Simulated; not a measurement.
# Ba2Ag4, PBE: a self-consistent calculation at fixed positions

Program: an electronic-structure code (development build), plane waves with its own PAW datasets. The cell is a slab in vacuum. It was generated, and needn't be a real material.

## Input

Lengths are in Å, energies in eV and positions fractional. Keys for the starting density, mixing and convergence are left out.

```yaml
crystal:
  lattice:
    - [4.908212, 0.0, 0.0]
    - [-2.425393, 5.567891, 0.0]
    - [0.0, 0.0, 14.050898]
  atoms:
    - { symbol: Ba, position: [0.675117, 0.658973, 0.210168] }
    - { symbol: Ba, position: [0.969942, 0.258132, 0.386845] }
    - { symbol: Ag, position: [0.972389, 0.271655, 0.121272] }
    - { symbol: Ag, position: [0.280026, 0.833487, 0.371274] }
    - { symbol: Ag, position: [0.201766, 0.708746, 0.021837] }
    - { symbol: Ag, position: [0.376199, 0.068994, 0.200672] }
kpoints:
  mp_grid: { grid: [4, 3, 1], shift: [0.0, 0.0, 0.0] }
magnetization:
  spin_polarized: false
scf:
  occupations: { method: fermi_dirac }
  lower_state_search: "off"
hamiltonian:
  pseudopotentials: { kind: paw }
  xc: pbe
basis:
  ecutwfc: 420
```

## Result

- Free energy: -42260.3598 eV per cell, -7043.3933 eV per atom (its zero depends on the PAW datasets)
- Energy extrapolated to zero smearing: -42260.2862 eV per cell
- Valence electrons: 96
- k-points at the start of the run: 7
- Spin: not polarised

Electrons near each atom are the smooth valence density's integral over a sphere (radii in Å: Ba 1.40, Ag 1.40). The spheres may overlap, only waves up to 11 Å⁻¹ are summed, and the values aren't ionic charges.

| Atom | Electrons |
|---|---|
| Ba 1 | 7.36 |
| Ba 2 | 7.34 |
| Ag 3 | 17.96 |
| Ag 4 | 18.05 |
| Ag 5 | 17.90 |
| Ag 6 | 18.03 |

Long-wave Fourier components of the smooth valence density, as the integral over the cell of the density times exp(-iG·r), in electrons:

| h k l | d, Å | Re | Im |
|---|---|---|---|
| 0 0 1 | 14.051 | 20.1 | -61.9 |
| 0 0 2 | 7.025 | -3.25 | -10.9 |
| 0 1 0 | 5.568 | 12.9 | 6.13 |
| 0 1 1 | 5.176 | -11.8 | -16.3 |
| 0 1 -1 | 5.176 | -3.28 | 12.5 |
| 0 0 3 | 4.684 | 2.54 | -20.0 |
| 1 0 0 | 4.500 | 9.00 | -32.4 |
| 1 -1 0 | 4.483 | -36.3 | -0.63 |
| 0 1 2 | 4.364 | -33.7 | 17.5 |
| 0 1 -2 | 4.364 | 7.39 | 9.61 |
| 1 0 1 | 4.285 | -6.49 | -4.71 |
| 1 0 -1 | 4.285 | 25.5 | -5.33 |
| 1 -1 1 | 4.271 | -12.3 | 21.4 |
| 1 -1 -1 | 4.271 | -3.49 | -11.7 |

This state isn't known to be the ground state.
